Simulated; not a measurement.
# Ho2Os4, PBE: a self-consistent calculation at fixed positions

Program: an electronic-structure code (development build), plane waves with its own PAW datasets. The cell is a known structure type with other elements put in, then strained and with its atoms displaced. It was generated, and needn't be a real material.

## Input

Lengths are in Å, energies in eV and positions fractional. Keys for the starting density, mixing and convergence are left out.

```yaml
crystal:
  lattice:
    - [-0.002716, 3.672701, 3.614669]
    - [3.740794, -0.026223, 3.638176]
    - [3.737804, 3.693219, -0.023233]
  atoms:
    - { symbol: Ho, position: [0.008052, 0.97246, 0.042701] }
    - { symbol: Ho, position: [0.240082, 0.238827, 0.309062] }
    - { symbol: Os, position: [0.640974, 0.597436, 0.651191] }
    - { symbol: Os, position: [0.084532, 0.619263, 0.671297] }
    - { symbol: Os, position: [0.631986, 0.685353, 0.077714] }
    - { symbol: Os, position: [0.561611, 0.168382, 0.656834] }
kpoints:
  mp_grid: { grid: [4, 4, 4], shift: [0.5, 0.0, 0.5] }
magnetization:
  spin_polarized: false
scf:
  occupations: { method: fermi_dirac, width: 0.0916 }
  lower_state_search: "off"
hamiltonian:
  pseudopotentials: { kind: paw }
  xc: pbe
basis:
  ecutwfc: 420
```

## Result

- Free energy: -68171.2415 eV per cell, -11361.8736 eV per atom (its zero depends on the PAW datasets)
- Energy extrapolated to zero smearing: -68170.7098 eV per cell
- Valence electrons: 106
- k-points at the start of the run: 32
- Spin: not polarised

Electrons near each atom are the smooth valence density's integral over a sphere (radii in Å: Ho 1.40, Os 1.40). The spheres may overlap, only waves up to 11 Å⁻¹ are summed, and the values aren't ionic charges.

| Atom | Electrons |
|---|---|
| Ho 1 | 19.26 |
| Ho 2 | 19.22 |
| Os 3 | 15.32 |
| Os 4 | 15.48 |
| Os 5 | 15.45 |
| Os 6 | 15.34 |

Long-wave Fourier components of the smooth valence density, as the integral over the cell of the density times exp(-iG·r), in electrons:

| h k l | d, Å | Re | Im |
|---|---|---|---|
| 0 1 0 | 4.282 | 0.07 | 1.94 |
| 0 0 1 | 4.278 | 1.26 | 4.82 |
| 1 0 0 | 4.245 | 1.17 | -0.84 |
| 1 1 1 | 4.241 | 2.57 | -2.23 |
| 0 1 1 | 3.741 | 3.88 | 2.26 |
| 1 0 1 | 3.696 | -3.10 | 0.06 |
| 1 1 0 | 3.638 | -8.10 | 0.29 |
| 1 -1 0 | 2.631 | 25.4 | -9.01 |
| 1 1 2 | 2.627 | 21.0 | -15.8 |
| 0 1 -1 | 2.609 | 22.9 | 21.0 |
| 1 2 1 | 2.608 | 23.6 | -3.11 |
| 1 0 -1 | 2.608 | 23.1 | 11.2 |
| 2 1 1 | 2.576 | 23.5 | -3.84 |
| 0 2 1 | 2.251 | 22.2 | 17.9 |

This state isn't known to be the ground state. Spin polarisation was switched off, and a magnetic state may lie much lower.
